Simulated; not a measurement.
# O2H2Br2, PBE with spin-orbit coupling: a self-consistent calculation at fixed positions

Program: an electronic-structure code (development build), plane waves with its own PAW datasets. The cell is a known structure type with other elements put in, then strained and with its atoms displaced. It was generated, and needn't be a real material.

## Input

Lengths are in Å, energies in eV and positions fractional. Keys for the starting density, mixing and convergence are left out.

```yaml
crystal:
  lattice:
    - [3.476439, 0.0051, 0.081292]
    - [0.0051, 3.537942, 0.085539]
    - [0.166693, 0.175402, 7.275964]
  atoms:
    - { symbol: O, position: [0.024216, 0.498412, 0.137753] }
    - { symbol: O, position: [0.460994, 0.971416, 0.879293] }
    - { symbol: H, position: [0.968626, 0.945103, 0.060995] }
    - { symbol: H, position: [0.469487, 0.53286, 0.998519] }
    - { symbol: Br, position: [0.027033, 0.479666, 0.679848] }
    - { symbol: Br, position: [0.51599, 0.046618, 0.293871] }
kpoints:
  mp_grid: { grid: [5, 5, 3], shift: [0.5, 0.0, 0.5] }
magnetization:
  noncollinear: true
  spin_orbit: true
scf:
  occupations: { method: fermi_dirac, width: 0.0134 }
hamiltonian:
  pseudopotentials: { kind: paw_fr }
  xc: pbe
basis:
  ecutwfc: 420
```

## Result

- Free energy: -6721.9239 eV per cell, -1120.3206 eV per atom (its zero depends on the PAW datasets)
- Energy extrapolated to zero smearing: -6721.9213 eV per cell
- Valence electrons: 28
- k-points at the start of the run: 38
- Spin: spinor wavefunctions, with every site's spin moment under 0.01 μB

Electrons near each atom are the smooth valence density's integral over a sphere (radii in Å: O 0.95, H 0.66, Br 1.40). The spheres may overlap, only waves up to 11 Å⁻¹ are summed, and the values aren't ionic charges.

| Atom | Electrons |
|---|---|
| O 1 | 5.27 |
| O 2 | 5.21 |
| H 3 | 0.37 |
| H 4 | 0.36 |
| Br 5 | 5.67 |
| Br 6 | 5.72 |

Long-wave Fourier components of the smooth valence density, as its integral over the cell times exp(-iG·r), in electrons:

| h k l | d, Å | Re | Im |
|---|---|---|---|
| 0 0 1 | 7.264 | 5.34 | -1.04 |
| 0 0 2 | 3.632 | -4.96 | -1.23 |
| 0 1 0 | 3.535 | -0.23 | -0.33 |
| 1 0 0 | 3.474 | 0.09 | -2.11 |
| 0 1 1 | 3.240 | -0.25 | 1.94 |
| 1 0 1 | 3.192 | 0.25 | -2.06 |
| 0 1 -1 | 3.120 | 1.71 | 0.37 |
| 1 0 -1 | 3.079 | -1.69 | 0.04 |
| 0 1 2 | 2.596 | -0.18 | 10.7 |
| 1 0 2 | 2.570 | -0.46 | -10.1 |
| 1 1 0 | 2.479 | -9.86 | -0.03 |
| 1 -1 0 | 2.476 | -10.1 | 0.65 |
| 0 1 -2 | 2.474 | 0.80 | -8.46 |
| 1 0 -2 | 2.454 | -0.53 | 9.55 |

A later search on this cell and these settings reached a state 63 meV per atom lower, so the state above isn't the ground state.
